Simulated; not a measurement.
# O6Ba2Te2, r2SCANh: a self-consistent calculation at fixed positions

Program: an electronic-structure code (development build), plane waves with its own PAW datasets. The cell is strained, with displaced atoms. It was generated, and needn't be a real material.

## Input

Lengths are in Å, energies in eV and positions fractional. Keys for the starting density, mixing and convergence are left out.

```yaml
crystal:
  lattice:
    - [4.806062, 0.15572, 0.049537]
    - [0.19975, 6.058594, 0.010542]
    - [-2.007806, -0.055327, 6.781012]
  atoms:
    - { symbol: O, position: [0.157615, 0.012943, 0.311835] }
    - { symbol: O, position: [0.810665, 0.508514, 0.671409] }
    - { symbol: O, position: [0.819507, 0.995492, 0.731044] }
    - { symbol: O, position: [0.196767, 0.478082, 0.32724] }
    - { symbol: O, position: [0.682293, 0.246735, 0.115544] }
    - { symbol: O, position: [0.360379, 0.749248, 0.898452] }
    - { symbol: Ba, position: [0.335385, 0.280082, 0.68369] }
    - { symbol: Ba, position: [0.669602, 0.74106, 0.347222] }
    - { symbol: Te, position: [0.104592, 0.27283, 0.161503] }
    - { symbol: Te, position: [0.919818, 0.720701, 0.81467] }
kpoints:
  mp_grid: { grid: [3, 2, 2], shift: [0, 0, 0] }
magnetization:
  spin_polarized: false
scf:
  occupations: { method: gaussian, width: 0.1557 }
hamiltonian:
  pseudopotentials: { kind: paw }
  xc: r2scanh
basis:
  ecutwfc: 500
```

## Result

The hybrid ran on the mesh above. Its free energy and density were then corrected to a 4×3×3 mesh, by adding the change that an r2SCAN run showed between the two meshes.

- Free energy: -29329.5422 eV per cell, -2932.9542 eV per atom (its zero depends on the PAW datasets)
- Valence electrons: 88
- k-points at the start of the run: 8
- Spin: not polarised

Electrons near each atom are the smooth valence density's integral over a sphere (radii in Å: O 0.95, Ba 1.40, Te 1.40). The spheres may overlap, only waves up to 11 Å⁻¹ are summed, and the values aren't ionic charges.

| Atom | Electrons |
|---|---|
| O 1 | 5.73 |
| O 2 | 6.01 |
| O 3 | 5.81 |
| O 4 | 5.94 |
| O 5 | 5.63 |
| O 6 | 5.57 |
| Ba 7 | 7.31 |
| Ba 8 | 7.31 |
| Te 9 | 15.13 |
| Te 10 | 15.55 |

Long-wave Fourier components of the smooth valence density, as the integral over the cell of the density times exp(-iG·r), in electrons:

| h k l | d, Å | Re | Im |
|---|---|---|---|
| 0 0 1 | 6.801 | 6.24 | 1.61 |
| 0 1 0 | 6.049 | -5.93 | -0.77 |
| 1 0 0 | 4.615 | 17.6 | -0.41 |
| 0 1 1 | 4.526 | -17.9 | -2.93 |
| 0 1 -1 | 4.514 | 20.4 | -0.86 |
| 1 0 -1 | 4.423 | 19.2 | -1.21 |
| 1 1 0 | 3.787 | -13.8 | 0.55 |
| 1 1 -1 | 3.675 | 20.4 | 0.39 |
| 1 -1 0 | 3.562 | 11.0 | 1.48 |
| 1 -1 -1 | 3.474 | -23.2 | 3.48 |
| 1 0 1 | 3.410 | -11.5 | -0.39 |
| 0 0 2 | 3.401 | -27.0 | 1.30 |
| 1 0 -2 | 3.186 | -18.4 | -0.55 |
| 1 1 1 | 3.034 | -9.61 | -0.65 |

This state isn't known to be the ground state.
